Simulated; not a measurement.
# As4Pa2, PBE: a self-consistent calculation at fixed positions

Program: an electronic-structure code (development build), plane waves with its own PAW datasets. The cell is strained, with displaced atoms. It was generated, and needn't be a real material.

## Input

Lengths are in Å, energies in eV and positions fractional. Keys for the starting density, mixing and convergence are left out.

```yaml
crystal:
  lattice:
    - [3.973518, 0.089956, 0.049]
    - [0.089956, 3.982706, 0.077543]
    - [0.100359, 0.15882, 8.255257]
  atoms:
    - { symbol: As, position: [0.987183, 0.551721, 0.360897] }
    - { symbol: As, position: [0.483835, 0.010843, 0.669104] }
    - { symbol: As, position: [0.01217, 0.021657, 0.012873] }
    - { symbol: As, position: [0.484811, 0.507209, 0.988726] }
    - { symbol: Pa, position: [0.976908, 0.479548, 0.725205] }
    - { symbol: Pa, position: [0.485825, 0.017451, 0.270255] }
kpoints:
  mp_grid: { grid: [5, 5, 3], shift: [0.5, 0.0, 0.5] }
magnetization:
  spin_polarized: false
scf:
  occupations: { method: fermi_dirac }
  lower_state_search: "off"
hamiltonian:
  pseudopotentials: { kind: paw }
  xc: pbe
basis:
  ecutwfc: 420
```

## Result

- Free energy: -46725.1904 eV per cell, -7787.5317 eV per atom (its zero depends on the PAW datasets)
- Energy extrapolated to zero smearing: -46725.1097 eV per cell
- Valence electrons: 86
- k-points at the start of the run: 38
- Spin: not polarised

Electrons near each atom are the smooth valence density's integral over a sphere (radii in Å: As 1.40, Pa 1.40). The spheres may overlap, only waves up to 11 Å⁻¹ are summed, and the values aren't ionic charges.

| Atom | Electrons |
|---|---|
| As 1 | 14.28 |
| As 2 | 14.31 |
| As 3 | 14.15 |
| As 4 | 14.14 |
| Pa 5 | 9.76 |
| Pa 6 | 9.73 |

Long-wave Fourier components of the smooth valence density, as its integral over the cell times exp(-iG·r), in electrons:

| h k l | d, Å | Re | Im |
|---|---|---|---|
| 0 0 1 | 8.249 | 9.02 | 1.33 |
| 0 0 2 | 4.125 | 1.01 | 0.94 |
| 0 1 0 | 3.978 | 0.49 | 0.21 |
| 1 0 0 | 3.970 | 0.02 | -1.85 |
| 0 1 1 | 3.637 | 4.92 | 1.26 |
| 1 0 1 | 3.610 | -1.67 | -9.87 |
| 1 0 -1 | 3.545 | -2.17 | 6.00 |
| 0 1 -1 | 3.531 | -1.95 | -7.00 |
| 0 1 2 | 2.919 | -7.79 | -18.3 |
| 1 0 2 | 2.894 | 2.15 | 11.3 |
| 1 1 0 | 2.874 | -8.40 | -0.62 |
| 1 0 -2 | 2.828 | 4.79 | -14.1 |
| 0 1 -2 | 2.810 | 0.30 | 17.8 |
| 1 1 1 | 2.752 | 33.3 | -3.85 |

This state isn't known to be the ground state.
